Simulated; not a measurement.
# Cl8Li4Cd2, PBE: a self-consistent calculation at fixed positions

Program: an electronic-structure code (development build), plane waves with its own PAW datasets. The cell is a known structure type with other elements put in, then strained and with its atoms displaced. It was generated, and needn't be a real material.

## Input

Lengths are in Å, energies in eV and positions fractional. Keys for the starting density, mixing and convergence are left out.

```yaml
crystal:
  lattice:
    - [0.041056, 5.211333, 5.178774]
    - [5.271668, 0.02606, 5.19377]
    - [5.283974, 5.238636, 0.013754]
  atoms:
    - { symbol: Cl, position: [0.241225, 0.252465, 0.255651] }
    - { symbol: Cl, position: [0.250378, 0.746323, 0.73539] }
    - { symbol: Cl, position: [0.256718, 0.249545, 0.743601] }
    - { symbol: Cl, position: [0.752826, 0.254301, 0.730716] }
    - { symbol: Cl, position: [0.728459, 0.26199, 0.244935] }
    - { symbol: Cl, position: [0.755588, 0.760012, 0.741114] }
    - { symbol: Cl, position: [0.263102, 0.737046, 0.245372] }
    - { symbol: Cl, position: [0.73985, 0.739814, 0.258685] }
    - { symbol: Li, position: [0.499551, 0.498171, 0.504247] }
    - { symbol: Li, position: [0.995691, 0.500905, 0.506569] }
    - { symbol: Li, position: [0.505547, 0.50044, 0.00651] }
    - { symbol: Li, position: [0.494693, 0.985599, 0.500028] }
    - { symbol: Cd, position: [0.131916, 0.118251, 0.130494] }
    - { symbol: Cd, position: [0.865718, 0.884573, 0.864182] }
kpoints:
  mp_grid: { grid: [3, 3, 3], shift: [0.5, 0.5, 0.5] }
magnetization:
  spin_polarized: false
scf:
  occupations: { method: fermi_dirac }
  lower_state_search: "off"
hamiltonian:
  pseudopotentials: { kind: paw }
  xc: pbe
basis:
  ecutwfc: 420
```

## Result

- Free energy: -25982.5688 eV per cell, -1855.8978 eV per atom (its zero depends on the PAW datasets)
- Energy extrapolated to zero smearing: -25982.5688 eV per cell
- Valence electrons: 108
- k-points at the start of the run: 14
- Spin: not polarised

Electrons near each atom are the smooth valence density's integral over a sphere (radii in Å: Cl 1.28, Li 1.40, Cd 1.40). The spheres may overlap, only waves up to 11 Å⁻¹ are summed, and the values aren't ionic charges.

| Atom | Electrons |
|---|---|
| Cl 1 | 6.35 |
| Cl 2 | 6.33 |
| Cl 3 | 6.31 |
| Cl 4 | 6.37 |
| Cl 5 | 6.29 |
| Cl 6 | 6.41 |
| Cl 7 | 6.33 |
| Cl 8 | 6.30 |
| Li 9 | 2.69 |
| Li 10 | 2.58 |
| Li 11 | 2.60 |
| Li 12 | 2.59 |
| Cd 13 | 19.07 |
| Cd 14 | 19.25 |

Long-wave Fourier components of the smooth valence density, as its integral over the cell times exp(-iG·r), in electrons:

| h k l | d, Å | Re | Im |
|---|---|---|---|
| 1 1 1 | 6.054 | -22.6 | -0.35 |
| 0 0 1 | 6.032 | 16.8 | 0.38 |
| 0 1 0 | 6.014 | 20.1 | -0.06 |
| 1 0 0 | 5.991 | 17.5 | 0.20 |
| 0 1 1 | 5.257 | 0.00 | 1.13 |
| 1 0 1 | 5.212 | -3.47 | 1.14 |
| 1 1 0 | 5.179 | 0.10 | -0.37 |
| 1 1 2 | 3.720 | -29.7 | -3.88 |
| 1 2 1 | 3.700 | -30.0 | -0.66 |
| 1 -1 0 | 3.682 | 29.9 | 0.55 |
| 1 0 -1 | 3.679 | 29.9 | -1.64 |
| 0 1 -1 | 3.674 | 29.8 | -2.06 |
| 2 1 1 | 3.673 | -29.8 | 0.22 |
| 1 2 2 | 3.177 | -22.0 | -0.60 |

This state isn't known to be the ground state.
